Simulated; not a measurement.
# Ca4Sb8, PBE: a self-consistent calculation at fixed positions

Program: an electronic-structure code (development build), plane waves with its own PAW datasets. The cell is a known structure type with other elements put in, then strained and with its atoms displaced. It was generated, and needn't be a real material.

## Input

Lengths are in Å, energies in eV and positions fractional. Keys for the starting density, mixing and convergence are left out.

```yaml
crystal:
  lattice:
    - [6.678166, 0.034513, 0.155421]
    - [0.034513, 6.625379, 0.002018]
    - [0.155421, 0.002018, 6.958553]
  atoms:
    - { symbol: Ca, position: [0.977009, 0.961699, 0.97157] }
    - { symbol: Ca, position: [0.517663, 0.006112, 0.507724] }
    - { symbol: Ca, position: [0.519123, 0.47622, 0.999251] }
    - { symbol: Ca, position: [0.95904, 0.511755, 0.476884] }
    - { symbol: Sb, position: [0.365891, 0.377281, 0.383268] }
    - { symbol: Sb, position: [0.145351, 0.631915, 0.896769] }
    - { symbol: Sb, position: [0.825118, 0.120128, 0.660384] }
    - { symbol: Sb, position: [0.638241, 0.89479, 0.113374] }
    - { symbol: Sb, position: [0.643966, 0.649818, 0.642007] }
    - { symbol: Sb, position: [0.874253, 0.336457, 0.156508] }
    - { symbol: Sb, position: [0.120436, 0.87262, 0.350856] }
    - { symbol: Sb, position: [0.349942, 0.13157, 0.849965] }
kpoints:
  mp_grid: { grid: [3, 3, 3], shift: [0.5, 0.0, 0.0] }
magnetization:
  spin_polarized: false
scf:
  occupations: { method: fermi_dirac }
  lower_state_search: "off"
hamiltonian:
  pseudopotentials: { kind: paw }
  xc: pbe
basis:
  ecutwfc: 420
```

## Result

- Free energy: -59136.0632 eV per cell, -4928.0053 eV per atom (its zero depends on the PAW datasets)
- Energy extrapolated to zero smearing: -59135.8977 eV per cell
- Valence electrons: 160
- k-points at the start of the run: 14
- Spin: not polarised

Electrons near each atom are the smooth valence density's integral over a sphere (radii in Å: Ca 1.40, Sb 1.40). The spheres may overlap, only waves up to 11 Å⁻¹ are summed, and the values aren't ionic charges.

| Atom | Electrons |
|---|---|
| Ca 1 | 9.21 |
| Ca 2 | 9.04 |
| Ca 3 | 8.81 |
| Ca 4 | 8.96 |
| Sb 5 | 13.10 |
| Sb 6 | 13.15 |
| Sb 7 | 13.25 |
| Sb 8 | 13.19 |
| Sb 9 | 13.27 |
| Sb 10 | 13.19 |
| Sb 11 | 13.06 |
| Sb 12 | 13.16 |

Long-wave Fourier components of the smooth valence density, as its integral over the cell times exp(-iG·r), in electrons:

| h k l | d, Å | Re | Im |
|---|---|---|---|
| 0 0 1 | 6.953 | 2.62 | 1.79 |
| 1 0 0 | 6.673 | -0.52 | 6.99 |
| 0 1 0 | 6.625 | 5.11 | -0.20 |
| 1 0 1 | 4.928 | 0.95 | -8.76 |
| 0 1 1 | 4.797 | 1.51 | 5.88 |
| 0 1 -1 | 4.796 | 4.37 | -2.80 |
| 1 1 0 | 4.726 | 0.47 | 8.98 |
| 1 0 -1 | 4.708 | 5.50 | 3.64 |
| 1 -1 0 | 4.677 | -0.77 | 0.14 |
| 1 1 1 | 3.969 | 5.12 | -0.12 |
| 1 -1 1 | 3.939 | -0.13 | 8.03 |
| 1 1 -1 | 3.851 | 6.50 | 5.86 |
| 1 -1 -1 | 3.825 | 0.43 | -1.28 |
| 0 0 2 | 3.477 | 13.5 | 4.14 |

This state isn't known to be the ground state.
